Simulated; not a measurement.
# ZrCo3B2, PBE: a self-consistent calculation at fixed positions

Program: an electronic-structure code (development build), plane waves with its own PAW datasets. The cell is strained, with displaced atoms. It was generated, and needn't be a real material.

## Input

Lengths are in Å, energies in eV and positions fractional. Keys for the starting density, mixing and convergence are left out.

```yaml
crystal:
  lattice:
    - [2.485476, 4.227392, -0.012184]
    - [-2.424303, 4.192074, -0.043097]
    - [0.019343, -0.019972, 3.040447]
  atoms:
    - { symbol: Zr, position: [0.001558, 0.000772, 0.010248] }
    - { symbol: Co, position: [0.488798, 0.509261, 0.51365] }
    - { symbol: Co, position: [0.520865, 0.965737, 0.478216] }
    - { symbol: Co, position: [0.009502, 0.481884, 0.462681] }
    - { symbol: B, position: [0.333559, 0.32999, 0.985614] }
    - { symbol: B, position: [0.677581, 0.659602, 0.985465] }
kpoints:
  mp_grid: { grid: [4, 4, 6], shift: [0.5, 0.0, 0.5] }
magnetization:
  spin_polarized: false
scf:
  occupations: { method: fermi_dirac }
  lower_state_search: "off"
hamiltonian:
  pseudopotentials: { kind: paw }
  xc: pbe
basis:
  ecutwfc: 420
```

## Result

- Free energy: -19877.3021 eV per cell, -3312.8837 eV per atom (its zero depends on the PAW datasets)
- Energy extrapolated to zero smearing: -19877.2379 eV per cell
- Valence electrons: 69
- k-points at the start of the run: 48
- Spin: not polarised

Electrons near each atom are the smooth valence density's integral over a sphere (radii in Å: Zr 1.40, Co 1.39, B 1.15). The spheres may overlap, only waves up to 11 Å⁻¹ are summed, and the values aren't ionic charges.

| Atom | Electrons |
|---|---|
| Zr 1 | 10.01 |
| Co 2 | 17.52 |
| Co 3 | 17.56 |
| Co 4 | 17.55 |
| B 5 | 3.07 |
| B 6 | 3.21 |

Long-wave Fourier components of the smooth valence density, as its integral over the cell times exp(-iG·r), in electrons:

| h k l | d, Å | Re | Im |
|---|---|---|---|
| 1 0 0 | 4.268 | -8.12 | 0.00 |
| 0 1 0 | 4.214 | -8.62 | 2.20 |
| 1 1 0 | 4.209 | -8.37 | -1.95 |
| 0 0 1 | 3.040 | -28.9 | -3.74 |
| 0 1 -1 | 2.486 | 14.8 | -1.59 |
| 1 0 1 | 2.481 | 15.1 | -2.49 |
| 1 1 -1 | 2.480 | 14.7 | -3.45 |
| 1 0 -1 | 2.471 | 14.8 | 2.44 |
| 1 -1 0 | 2.454 | -4.16 | 7.07 |
| 2 1 0 | 2.452 | -4.89 | -1.58 |
| 1 1 1 | 2.449 | 13.9 | 6.06 |
| 0 1 1 | 2.445 | 14.5 | -2.09 |
| 1 2 0 | 2.421 | -4.60 | -0.98 |
| 2 0 0 | 2.134 | 32.5 | -2.46 |

This state isn't known to be the ground state.
